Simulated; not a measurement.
# Lu6Sb2Fe, r2SCAN: a self-consistent calculation at fixed positions

Program: an electronic-structure code (development build), plane waves with its own PAW datasets. The cell is disordered. It was generated, and needn't be a real material.

## Input

Lengths are in Å, energies in eV and positions fractional. Keys for the starting density, mixing and convergence are left out.

```yaml
crystal:
  lattice:
    - [6.404061, -0.406201, 1.090765]
    - [-0.155634, 6.91327, 0.082948]
    - [0.85903, -0.785905, 5.752669]
  atoms:
    - { symbol: Lu, position: [0.093924, 0.788443, 0.944815] }
    - { symbol: Lu, position: [0.39667, 0.136385, 0.098234] }
    - { symbol: Lu, position: [0.702063, 0.60147, 0.345862] }
    - { symbol: Sb, position: [0.327089, 0.219721, 0.648815] }
    - { symbol: Sb, position: [0.72755, 0.179893, 0.341562] }
    - { symbol: Lu, position: [0.172043, 0.519218, 0.434425] }
    - { symbol: Lu, position: [0.512787, 0.557716, 0.903977] }
    - { symbol: Lu, position: [0.998396, 0.954639, 0.508334] }
    - { symbol: Fe, position: [0.935217, 0.364838, 0.890077] }
kpoints:
  mp_grid: { grid: [3, 3, 3], shift: [0.5, 0.5, 0.0] }
magnetization:
  spin_polarized: false
scf:
  occupations: { method: fermi_dirac, width: 0.0499 }
  lower_state_search: "off"
hamiltonian:
  pseudopotentials: { kind: paw }
  xc: r2scan
basis:
  ecutwfc: 500
```

## Result

- Free energy: -105942.6709 eV per cell, -11771.4079 eV per atom (its zero depends on the PAW datasets)
- Energy extrapolated to zero smearing: -105942.6289 eV per cell
- Valence electrons: 196
- k-points at the start of the run: 14
- Spin: not polarised

Electrons near each atom are the smooth valence density's integral over a sphere (radii in Å: Lu 1.40, Sb 1.40, Fe 1.40). The spheres may overlap, only waves up to 11 Å⁻¹ are summed, and the values aren't ionic charges.

| Atom | Electrons |
|---|---|
| Lu 1 | 22.88 |
| Lu 2 | 22.92 |
| Lu 3 | 22.94 |
| Sb 4 | 13.41 |
| Sb 5 | 13.27 |
| Lu 6 | 22.92 |
| Lu 7 | 22.89 |
| Lu 8 | 22.95 |
| Fe 9 | 15.33 |

Long-wave Fourier components of the smooth valence density, as its integral over the cell times exp(-iG·r), in electrons:

| h k l | d, Å | Re | Im |
|---|---|---|---|
| 0 1 0 | 6.854 | -21.8 | -0.48 |
| 1 0 0 | 6.168 | 10.4 | -15.3 |
| 0 0 1 | 5.537 | -1.05 | -9.81 |
| 1 0 1 | 4.953 | -7.42 | 0.66 |
| 1 -1 0 | 4.692 | 21.9 | -33.6 |
| 0 1 -1 | 4.547 | -0.63 | 4.01 |
| 1 1 0 | 4.484 | 13.5 | 11.8 |
| 1 -1 1 | 4.289 | -25.0 | -15.9 |
| 0 1 1 | 4.101 | -5.01 | -0.97 |
| 1 1 1 | 3.787 | 6.73 | -1.07 |
| 1 0 -1 | 3.603 | -41.1 | -19.4 |
| 0 2 0 | 3.427 | 16.7 | -33.0 |
| 1 1 -1 | 3.245 | -2.55 | -31.7 |
| 2 0 1 | 3.139 | 27.3 | 52.8 |

This state isn't known to be the ground state.
